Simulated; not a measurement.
# Zn4Sm2, PBE: a self-consistent calculation at fixed positions

Program: an electronic-structure code (development build), plane waves with its own PAW datasets. The cell is a known structure type with other elements put in, then strained and with its atoms displaced. It was generated, and needn't be a real material.

## Input

Lengths are in Å, energies in eV and positions fractional. Keys for the starting density, mixing and convergence are left out.

```yaml
crystal:
  lattice:
    - [-2.347179, 3.612566, 3.980079]
    - [4.697476, 0.013882, -0.010879]
    - [2.36894, 3.686662, -4.035156]
  atoms:
    - { symbol: Zn, position: [0.214332, 0.201205, 0.85985] }
    - { symbol: Zn, position: [0.646057, 0.186389, 0.303775] }
    - { symbol: Zn, position: [0.796963, 0.834323, 0.108416] }
    - { symbol: Zn, position: [0.367478, 0.841518, 0.692743] }
    - { symbol: Sm, position: [0.805113, 0.549736, 0.707095] }
    - { symbol: Sm, position: [0.18947, 0.445279, 0.290084] }
kpoints:
  mp_grid: { grid: [4, 5, 4], shift: [0.0, 0.5, 0.0] }
magnetization:
  spin_polarized: false
scf:
  occupations: { method: fermi_dirac }
  lower_state_search: "off"
hamiltonian:
  pseudopotentials: { kind: paw }
  xc: pbe
basis:
  ecutwfc: 420
```

## Result

- Free energy: -29758.0444 eV per cell, -4959.6741 eV per atom (its zero depends on the PAW datasets)
- Energy extrapolated to zero smearing: -29757.2251 eV per cell
- Valence electrons: 80
- k-points at the start of the run: 42
- Spin: not polarised

Electrons near each atom are the smooth valence density's integral over a sphere (radii in Å: Zn 1.40, Sm 1.40). The spheres may overlap, only waves up to 11 Å⁻¹ are summed, and the values aren't ionic charges.

| Atom | Electrons |
|---|---|
| Zn 1 | 11.21 |
| Zn 2 | 11.22 |
| Zn 3 | 11.19 |
| Zn 4 | 11.24 |
| Sm 5 | 13.66 |
| Sm 6 | 13.64 |

Long-wave Fourier components of the smooth valence density, as its integral over the cell times exp(-iG·r), in electrons:

| h k l | d, Å | Re | Im |
|---|---|---|---|
| 0 0 1 | 5.434 | 1.14 | 1.37 |
| 1 0 0 | 5.353 | 0.96 | 0.55 |
| 1 -1 -1 | 4.059 | 0.75 | 0.24 |
| 0 1 0 | 4.043 | -3.85 | -2.03 |
| 1 0 -1 | 4.002 | -1.59 | 1.99 |
| 0 1 1 | 3.961 | -2.55 | 1.22 |
| 1 -1 0 | 3.939 | -0.64 | 0.60 |
| 1 0 1 | 3.649 | 13.3 | -0.05 |
| 1 -1 -2 | 2.832 | 16.2 | 0.40 |
| 0 1 -1 | 2.813 | 14.2 | 0.20 |
| 2 -1 -1 | 2.801 | -14.9 | 0.46 |
| 1 1 0 | 2.798 | -16.6 | 0.72 |
| 0 1 2 | 2.731 | 33.3 | 1.57 |
| 0 0 2 | 2.717 | -25.6 | -0.49 |

This state isn't known to be the ground state.
